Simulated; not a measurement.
# Pd2Si2Dy, a composed functional: a self-consistent calculation at fixed positions

Program: an electronic-structure code (development build), plane waves with its own PAW datasets. The cell is a known structure type with other elements put in, at an estimated volume. It was generated, and needn't be a real material.

## Input

Lengths are in Å, energies in eV and positions fractional. Keys for the starting density, mixing and convergence are left out.

```yaml
crystal:
  lattice:
    - [0.0, 4.185907, 0.0]
    - [4.185907, 0.0, 0.0]
    - [2.092953, 2.092953, -4.958705]
  atoms:
    - { symbol: Pd, position: [0.75, 0.25, 0.5] }
    - { symbol: Pd, position: [0.25, 0.75, 0.5] }
    - { symbol: Si, position: [0.375, 0.375, 0.25] }
    - { symbol: Si, position: [0.625, 0.625, 0.75] }
    - { symbol: Dy, position: [0.0, 0.0, 0.0] }
kpoints:
  mp_grid: { grid: [5, 5, 4], shift: [0.0, 0.0, 0.5] }
magnetization:
  spin_polarized: false
scf:
  occupations: { method: fermi_dirac }
  lower_state_search: standard
hamiltonian:
  pseudopotentials: { kind: paw }
  xc: { exchange: r2scan, correlation: pbesol }
basis:
  ecutwfc: 500
```

## Result

- Free energy: -25899.7382 eV per cell, -5179.9476 eV per atom (its zero depends on the PAW datasets)
- Energy extrapolated to zero smearing: -25899.5657 eV per cell
- Valence electrons: 64
- k-points at the start of the run: 50 (the crystal's symmetry wasn't imposed)
- Spin: not polarised

Electrons near each atom are the smooth valence density's integral over a sphere (radii in Å: Pd 1.40, Si 1.40, Dy 1.40). The spheres may overlap, only waves up to 11 Å⁻¹ are summed, and the values aren't ionic charges.

| Atom | Electrons |
|---|---|
| Pd 1 | 17.62 |
| Pd 2 | 17.62 |
| Si 3 | 3.69 |
| Si 4 | 3.69 |
| Dy 5 | 17.75 |

Long-wave Fourier components of the smooth valence density, as its integral over the cell times exp(-iG·r), in electrons:

| h k l | d, Å | Re | Im |
|---|---|---|---|
| 0 0 1 | 4.959 | -14.0 | 0.00 |
| 0 1 0 | 3.857 | 12.0 | 0.00 |
| 1 0 0 | 3.857 | 12.0 | 0.00 |
| 0 1 1 | 3.857 | 12.0 | 0.00 |
| 1 0 1 | 3.857 | 12.0 | 0.00 |
| 1 -1 0 | 2.960 | -8.62 | 0.00 |
| 1 1 1 | 2.960 | -8.62 | 0.00 |
| 0 1 -1 | 2.594 | 12.1 | 0.00 |
| 1 0 -1 | 2.594 | 12.1 | 0.00 |
| 0 1 2 | 2.594 | 12.1 | 0.00 |
| 1 0 2 | 2.594 | 12.1 | 0.00 |
| 1 1 0 | 2.542 | 31.1 | 0.00 |
| 1 -1 1 | 2.542 | 31.1 | 0.00 |
| 1 -1 -1 | 2.542 | 31.1 | 0.00 |

This state isn't known to be the ground state.
